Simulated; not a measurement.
# Rb4O6Tb2C, r2SCAN: a self-consistent calculation at fixed positions

Program: an electronic-structure code (development build), plane waves with its own PAW datasets. The cell is a crystal's, with a point defect. It was generated, and needn't be a real material.

## Input

Lengths are in Å, energies in eV and positions fractional. Keys for the starting density, mixing and convergence are left out.

```yaml
crystal:
  lattice:
    - [5.438633, 3.692858, 0.000361]
    - [5.385653, -3.614641, 0.048647]
    - [-0.027397, 0.039851, -6.088694]
  atoms:
    - { symbol: Rb, position: [0.470482, 0.197631, 0.762845] }
    - { symbol: Rb, position: [0.530061, 0.807115, 0.248106] }
    - { symbol: Rb, position: [0.806514, 0.535095, 0.7703] }
    - { symbol: Rb, position: [0.195917, 0.479143, 0.243497] }
    - { symbol: O, position: [0.359234, 0.644945, 0.864105] }
    - { symbol: O, position: [0.640033, 0.367242, 0.343868] }
    - { symbol: O, position: [0.130278, 0.131457, 0.989131] }
    - { symbol: O, position: [0.878752, 0.879232, 0.479559] }
    - { symbol: O, position: [0.870076, 0.868655, 0.975227] }
    - { symbol: O, position: [0.145176, 0.125005, 0.51058] }
    - { symbol: Tb, position: [0.079575, 0.91624, 0.740585] }
    - { symbol: Tb, position: [0.919196, 0.078085, 0.245886] }
    - { symbol: C, position: [0.66742, 0.334802, 0.040479] }
kpoints:
  mp_grid: { grid: [3, 3, 3], shift: [0.0, 0.5, 0.5] }
magnetization:
  spin_polarized: false
scf:
  occupations: { method: cold, width: 0.0719 }
hamiltonian:
  pseudopotentials: { kind: paw }
  xc: r2scan
basis:
  ecutwfc: 500
```

## Result

- Free energy: -36680.8588 eV per cell, -2821.6045 eV per atom (its zero depends on the PAW datasets)
- Energy extrapolated to zero smearing: -36680.8531 eV per cell
- Valence electrons: 114
- k-points at the start of the run: 14
- Spin: not polarised

Electrons near each atom are the smooth valence density's integral over a sphere (radii in Å: Rb 1.40, O 0.95, Tb 1.40, C 1.06). The spheres may overlap, only waves up to 11 Å⁻¹ are summed, and the values aren't ionic charges.

| Atom | Electrons |
|---|---|
| Rb 1 | 7.55 |
| Rb 2 | 7.50 |
| Rb 3 | 7.55 |
| Rb 4 | 7.50 |
| O 5 | 5.54 |
| O 6 | 5.55 |
| O 7 | 5.66 |
| O 8 | 5.74 |
| O 9 | 5.69 |
| O 10 | 5.66 |
| Tb 11 | 17.30 |
| Tb 12 | 17.34 |
| C 13 | 3.27 |

Long-wave Fourier components of the smooth valence density, as its integral over the cell times exp(-iG·r), in electrons:

| h k l | d, Å | Re | Im |
|---|---|---|---|
| 1 0 0 | 6.097 | 26.0 | 2.40 |
| 0 0 1 | 6.088 | 5.37 | -0.32 |
| 0 1 0 | 6.015 | 26.2 | -1.72 |
| 1 1 0 | 5.412 | 31.1 | 0.69 |
| 1 0 1 | 4.321 | 10.4 | 0.19 |
| 0 1 -1 | 4.314 | 8.33 | 0.72 |
| 1 0 -1 | 4.295 | -14.9 | -2.22 |
| 0 1 1 | 4.245 | -14.9 | 2.84 |
| 1 1 -1 | 4.063 | 1.55 | 1.42 |
| 1 1 1 | 4.026 | 2.23 | -1.64 |
| 1 -1 0 | 3.653 | 28.0 | -3.14 |
| 2 1 0 | 3.254 | 11.5 | 3.56 |
| 1 2 0 | 3.216 | 11.0 | -0.69 |
| 1 -1 1 | 3.151 | 28.2 | 5.43 |

This state isn't known to be the ground state.
